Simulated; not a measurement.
# In6Se9, a composed functional: a self-consistent calculation at fixed positions

Program: an electronic-structure code (development build), plane waves with its own PAW datasets. The cell is a slab in vacuum. It was generated, and needn't be a real material.

## Input

Lengths are in Å, energies in eV and positions fractional. Keys for the starting density, mixing and convergence are left out.

```yaml
crystal:
  lattice:
    - [4.045436, 0.0, 0.0]
    - [2.584773, 9.945007, 0.0]
    - [0.0, 0.0, 20.280567]
  atoms:
    - { symbol: In, position: [0.244987, 0.164072, 0.025468] }
    - { symbol: In, position: [0.774365, 0.119938, 0.185076] }
    - { symbol: In, position: [0.321795, 0.060986, 0.355689] }
    - { symbol: Se, position: [0.015288, 0.43904, 0.039115] }
    - { symbol: Se, position: [0.657117, 0.41713, 0.219677] }
    - { symbol: Se, position: [0.117216, 0.351766, 0.378075] }
    - { symbol: Se, position: [0.095646, 0.504893, 0.145265] }
    - { symbol: Se, position: [0.58162, 0.53381, 0.315347] }
    - { symbol: Se, position: [0.129819, 0.456969, 0.497805] }
    - { symbol: In, position: [0.55011, 0.686429, 0.115129] }
    - { symbol: In, position: [0.967277, 0.679564, 0.25862] }
    - { symbol: In, position: [0.551895, 0.648306, 0.441484] }
    - { symbol: Se, position: [0.850648, 0.941654, 0.045745] }
    - { symbol: Se, position: [0.310386, 0.914809, 0.234299] }
    - { symbol: Se, position: [0.869812, 0.928383, 0.418087] }
kpoints:
  mp_grid: { grid: [5, 2, 1], shift: [0.5, 0.5, 0.0] }
magnetization:
  spin_polarized: false
scf:
  occupations: { method: fermi_dirac, width: 0.0416 }
  lower_state_search: "off"
hamiltonian:
  pseudopotentials: { kind: paw }
  xc: { exchange: r2scan, correlation: pbe }
basis:
  ecutwfc: 500
```

## Result

- Free energy: -82964.7939 eV per cell, -5530.9863 eV per atom (its zero depends on the PAW datasets)
- Energy extrapolated to zero smearing: -82964.7660 eV per cell
- Valence electrons: 222
- k-points at the start of the run: 5
- Spin: not polarised

Electrons near each atom are the smooth valence density's integral over a sphere (radii in Å: In 1.40, Se 1.40). The spheres may overlap, only waves up to 11 Å⁻¹ are summed, and the values aren't ionic charges.

| Atom | Electrons |
|---|---|
| In 1 | 11.19 |
| In 2 | 11.22 |
| In 3 | 11.23 |
| Se 4 | 15.01 |
| Se 5 | 15.12 |
| Se 6 | 14.78 |
| Se 7 | 15.17 |
| Se 8 | 15.17 |
| Se 9 | 14.78 |
| In 10 | 11.30 |
| In 11 | 11.32 |
| In 12 | 11.21 |
| Se 13 | 14.79 |
| Se 14 | 14.92 |
| Se 15 | 14.92 |

Long-wave Fourier components of the smooth valence density, as its integral over the cell times exp(-iG·r), in electrons:

| h k l | d, Å | Re | Im |
|---|---|---|---|
| 0 0 1 | 20.281 | 4.18 | -135 |
| 0 0 2 | 10.140 | 5.54 | -2.47 |
| 0 1 0 | 9.945 | -31.0 | 2.66 |
| 0 1 1 | 8.929 | 18.2 | 11.0 |
| 0 1 -1 | 8.929 | 3.33 | -24.2 |
| 0 1 2 | 7.100 | 3.38 | -0.69 |
| 0 1 -2 | 7.100 | -0.70 | -18.2 |
| 0 0 3 | 6.760 | 3.32 | -36.2 |
| 0 1 3 | 5.591 | 19.5 | -17.3 |
| 0 1 -3 | 5.591 | 21.7 | -8.93 |
| 0 0 4 | 5.070 | 16.3 | 2.69 |
| 0 2 0 | 4.973 | 62.7 | 15.9 |
| 0 2 1 | 4.830 | 1.78 | -42.5 |
| 0 2 -1 | 4.830 | -7.36 | 28.4 |

This state isn't known to be the ground state.
